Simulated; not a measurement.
# Cl6Se2C8, a composed functional: a self-consistent calculation at fixed positions

Program: an electronic-structure code (development build), plane waves with its own PAW datasets. The cell is a slab in vacuum. It was generated, and needn't be a real material.

## Input

Lengths are in Å, energies in eV and positions fractional. Keys for the starting density, mixing and convergence are left out.

```yaml
crystal:
  lattice:
    - [4.84661, 0.0, 0.0]
    - [2.725093, -7.151649, 0.0]
    - [0.0, 0.0, 23.45306061]
  atoms:
    - { symbol: Cl, position: [0.509466, 0.044669, 0.41886847] }
    - { symbol: Cl, position: [0.422343, 0.16244, 0.56165078] }
    - { symbol: Cl, position: [0.164278, 0.707836, 0.44139736] }
    - { symbol: Cl, position: [0.107912, 0.807171, 0.58819164] }
    - { symbol: Cl, position: [0.802076, 0.421859, 0.39505219] }
    - { symbol: Cl, position: [0.741295, 0.517229, 0.53253787] }
    - { symbol: Se, position: [0.934674, 0.117532, 0.49350356] }
    - { symbol: Se, position: [0.930317, 0.222197, 0.63757396] }
    - { symbol: C, position: [0.482829, 0.352476, 0.46862039] }
    - { symbol: C, position: [0.416186, 0.495382, 0.61659765] }
    - { symbol: C, position: [0.115436, 0.37891, 0.47491314] }
    - { symbol: C, position: [0.11552, 0.470409, 0.61564343] }
    - { symbol: C, position: [0.454264, 0.746, 0.36615361] }
    - { symbol: C, position: [0.410918, 0.872768, 0.50828397] }
    - { symbol: C, position: [0.793915, 0.755708, 0.36242605] }
    - { symbol: C, position: [0.719303, 0.890023, 0.50821046] }
kpoints:
  mp_grid: { grid: [4, 3, 1], shift: [0.5, 0.0, 0.0] }
magnetization:
  spin_polarized: false
scf:
  occupations: { method: fermi_dirac }
  lower_state_search: "off"
hamiltonian:
  pseudopotentials: { kind: paw }
  xc: { exchange: r2scan, correlation: pbesol }
efield:
  axis: 3
  dipole_correction: true
  amplitude: 0.194
basis:
  ecutwfc: 500
```

## Result

- Free energy: -19467.4717 eV per cell, -1216.7170 eV per atom (its zero depends on the PAW datasets)
- Energy extrapolated to zero smearing: -19467.2717 eV per cell
- Valence electrons: 106
- k-points at the start of the run: 6
- Spin: not polarised

Electrons near each atom are the smooth valence density's integral over a sphere (radii in Å: Cl 1.28, Se 1.40, C 1.06). The spheres may overlap, only waves up to 11 Å⁻¹ are summed, and the values aren't ionic charges.

| Atom | Electrons |
|---|---|
| Cl 1 | 6.08 |
| Cl 2 | 6.09 |
| Cl 3 | 6.05 |
| Cl 4 | 6.04 |
| Cl 5 | 6.05 |
| Cl 6 | 6.07 |
| Se 7 | 14.72 |
| Se 8 | 14.54 |
| C 9 | 3.21 |
| C 10 | 3.39 |
| C 11 | 3.23 |
| C 12 | 3.41 |
| C 13 | 3.20 |
| C 14 | 3.42 |
| C 15 | 3.18 |
| C 16 | 3.45 |

Long-wave Fourier components of the smooth valence density, as its integral over the cell times exp(-iG·r), in electrons:

| h k l | d, Å | Re | Im |
|---|---|---|---|
| 0 0 1 | 23.453 | -89.9 | 7.25 |
| 0 0 2 | 11.726 | 51.4 | -8.84 |
| 0 0 3 | 7.818 | -12.7 | 3.38 |
| 0 1 0 | 7.152 | 5.04 | -15.9 |
| 0 1 1 | 6.841 | 7.47 | 12.9 |
| 0 1 -1 | 6.841 | -19.5 | 13.1 |
| 0 1 2 | 6.106 | -7.93 | -6.15 |
| 0 1 -2 | 6.106 | 24.8 | -6.67 |
| 0 0 4 | 5.863 | -7.49 | 5.35 |
| 0 1 3 | 5.277 | -4.22 | 0.39 |
| 0 1 -3 | 5.277 | -17.3 | 1.42 |
| 0 0 5 | 4.691 | 5.21 | -11.5 |
| 1 1 0 | 4.646 | 13.2 | -12.0 |
| 1 1 1 | 4.558 | -8.12 | 16.1 |

This state isn't known to be the ground state.
